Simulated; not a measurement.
# S8As2Cu6, PBE: a self-consistent calculation at fixed positions

Program: an electronic-structure code (development build), plane waves with its own PAW datasets. The cell is a slab in vacuum. It was generated, and needn't be a real material.

## Input

Lengths are in Å, energies in eV and positions fractional. Keys for the starting density, mixing and convergence are left out.

```yaml
crystal:
  lattice:
    - [7.420976, 0.0, 0.0]
    - [-0.050769, -10.390793, 0.0]
    - [0.0, 0.0, 19.0110012]
  atoms:
    - { symbol: S, position: [0.626358, 0.493839, 0.54758406] }
    - { symbol: S, position: [0.377796, 0.502713, 0.45376407] }
    - { symbol: S, position: [0.375136, 0.247447, 0.44710954] }
    - { symbol: S, position: [0.635749, 0.247538, 0.54754392] }
    - { symbol: S, position: [0.881378, 0.756573, 0.45478067] }
    - { symbol: S, position: [0.120172, 0.248594, 0.55002196] }
    - { symbol: S, position: [0.120082, 0.496817, 0.54828662] }
    - { symbol: S, position: [0.873881, 0.003575, 0.45131192] }
    - { symbol: As, position: [0.878193, 0.623062, 0.54968525] }
    - { symbol: As, position: [0.874487, 0.124739, 0.55235561] }
    - { symbol: Cu, position: [0.627936, 0.62318, 0.45002207] }
    - { symbol: Cu, position: [0.877294, 0.869707, 0.55289046] }
    - { symbol: Cu, position: [0.618712, 0.126845, 0.45068901] }
    - { symbol: Cu, position: [0.871363, 0.375656, 0.5508469] }
    - { symbol: Cu, position: [0.130656, 0.624305, 0.4535996] }
    - { symbol: Cu, position: [0.121293, 0.127441, 0.45249299] }
kpoints:
  mp_grid: { grid: [3, 2, 1], shift: [0.0, 0.5, 0.0] }
magnetization:
  spin_polarized: false
scf:
  occupations: { method: fermi_dirac }
  lower_state_search: "off"
hamiltonian:
  pseudopotentials: { kind: paw }
  xc: pbe
efield:
  axis: 3
  dipole_correction: true
basis:
  ecutwfc: 420
```

## Result

- Free energy: -56671.9317 eV per cell, -3541.9957 eV per atom (its zero depends on the PAW datasets)
- Energy extrapolated to zero smearing: -56671.8553 eV per cell
- Valence electrons: 192
- k-points at the start of the run: 3
- Spin: not polarised

Electrons near each atom are the smooth valence density's integral over a sphere (radii in Å: S 1.32, As 1.40, Cu 1.40). The spheres may overlap, only waves up to 11 Å⁻¹ are summed, and the values aren't ionic charges.

| Atom | Electrons |
|---|---|
| S 1 | 5.43 |
| S 2 | 5.29 |
| S 3 | 5.28 |
| S 4 | 5.53 |
| S 5 | 5.52 |
| S 6 | 5.45 |
| S 7 | 5.48 |
| S 8 | 5.50 |
| As 9 | 14.40 |
| As 10 | 14.43 |
| Cu 11 | 18.61 |
| Cu 12 | 18.52 |
| Cu 13 | 18.70 |
| Cu 14 | 19.16 |
| Cu 15 | 18.68 |
| Cu 16 | 18.71 |

Long-wave Fourier components of the smooth valence density, as its integral over the cell times exp(-iG·r), in electrons:

| h k l | d, Å | Re | Im |
|---|---|---|---|
| 0 0 1 | 19.011 | -180 | -1.13 |
| 0 1 0 | 10.391 | -12.0 | -11.8 |
| 0 0 2 | 9.505 | 149 | 2.59 |
| 0 1 1 | 9.118 | 14.1 | 7.84 |
| 0 1 -1 | 9.118 | 8.55 | 14.1 |
| 1 0 0 | 7.421 | 45.0 | 44.8 |
| 0 1 2 | 7.013 | -14.5 | -2.92 |
| 0 1 -2 | 7.013 | -4.57 | -14.1 |
| 1 0 1 | 6.913 | -56.6 | -27.0 |
| 1 0 -1 | 6.913 | -28.3 | -57.1 |
| 0 0 3 | 6.337 | -103 | -4.53 |
| 1 -1 0 | 6.053 | 12.8 | -1.15 |
| 1 1 0 | 6.025 | 0.71 | 13.7 |
| 1 0 2 | 5.849 | 61.3 | 6.56 |

This state isn't known to be the ground state.
